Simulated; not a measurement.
# ReO6Eu2Ca, r2SCAN +U: a self-consistent calculation at fixed positions

Program: an electronic-structure code (development build), plane waves with its own PAW datasets. The cell is a known structure type with other elements put in, at an estimated volume. It was generated, and needn't be a real material.

## Input

Lengths are in Å, energies in eV and positions fractional. Keys for the starting density, mixing and convergence are left out.

```yaml
crystal:
  lattice:
    - [0.0, 4.13009797, 4.13009797]
    - [4.13009797, 0.0, 4.13009797]
    - [4.13009797, 4.13009797, 0.0]
  atoms:
    - { symbol: Re, position: [0.0, 0.0, 0.0] }
    - { symbol: O, position: [0.767, 0.233, 0.233] }
    - { symbol: O, position: [0.233, 0.767, 0.233] }
    - { symbol: O, position: [0.233, 0.767, 0.767] }
    - { symbol: O, position: [0.767, 0.233, 0.767] }
    - { symbol: O, position: [0.233, 0.233, 0.767] }
    - { symbol: O, position: [0.767, 0.767, 0.233] }
    - { symbol: Eu, position: [0.25, 0.25, 0.25] }
    - { symbol: Eu, position: [0.75, 0.75, 0.75] }
    - { symbol: Ca, position: [0.5, 0.5, 0.5] }
kpoints:
  mp_grid: { grid: [4, 4, 4], shift: [0.0, 0.0, 0.0] }
magnetization:
  spin_polarized: false
scf:
  occupations: { method: fermi_dirac }
hamiltonian:
  pseudopotentials: { kind: paw }
  xc: r2scan
  hubbard:
    projectors: all-electron-ortho-atomic
    sites: [{ species: Eu, l: f, u_eff: 5.62 }]
basis:
  ecutwfc: 500
```

## Result

- Free energy: -33667.6850 eV per cell, -3366.7685 eV per atom (its zero depends on the PAW datasets)
- Energy extrapolated to zero smearing: -33667.4958 eV per cell
- Valence electrons: 95
- k-points at the start of the run: 36 (the crystal's symmetry wasn't imposed)
- Spin: not polarised

Electrons near each atom are the smooth valence density's integral over a sphere (radii in Å: Re 1.40, O 0.95, Eu 1.40, Ca 1.40). The spheres may overlap, only waves up to 11 Å⁻¹ are summed, and the values aren't ionic charges.

| Atom | Electrons |
|---|---|
| Re 1 | 14.76 |
| O 2 | 5.75 |
| O 3 | 5.75 |
| O 4 | 5.75 |
| O 5 | 5.75 |
| O 6 | 5.75 |
| O 7 | 5.75 |
| Eu 8 | 14.46 |
| Eu 9 | 14.46 |
| Ca 10 | 9.01 |

Eigenvalues of the Hubbard occupation matrices (for one spin):

- Eu 8 4f: 0.00 0.00 0.00 0.24 1.00 1.00 1.00
- Eu 9 4f: 0.00 0.00 0.00 0.24 1.00 1.00 1.00

Long-wave Fourier components of the smooth valence density, as its integral over the cell times exp(-iG·r), in electrons:

| h k l | d, Å | Re | Im |
|---|---|---|---|
| 0 0 1 | 4.769 | 7.13 | 0.00 |
| 0 1 0 | 4.769 | 7.12 | 0.00 |
| 1 0 0 | 4.769 | 7.13 | 0.00 |
| 1 1 1 | 4.769 | 7.13 | 0.00 |
| 0 1 1 | 4.130 | 4.40 | 0.00 |
| 1 0 1 | 4.130 | 4.40 | 0.00 |
| 1 1 0 | 4.130 | 4.40 | 0.00 |
| 0 1 -1 | 2.920 | 23.6 | 0.00 |
| 1 0 -1 | 2.920 | 23.6 | 0.00 |
| 1 1 2 | 2.920 | 23.6 | 0.00 |
| 1 2 1 | 2.920 | 23.6 | 0.00 |
| 1 -1 0 | 2.920 | 23.6 | 0.00 |
| 2 1 1 | 2.920 | 23.6 | 0.00 |
| 1 1 -1 | 2.490 | 0.91 | 0.00 |

This state isn't known to be the ground state.
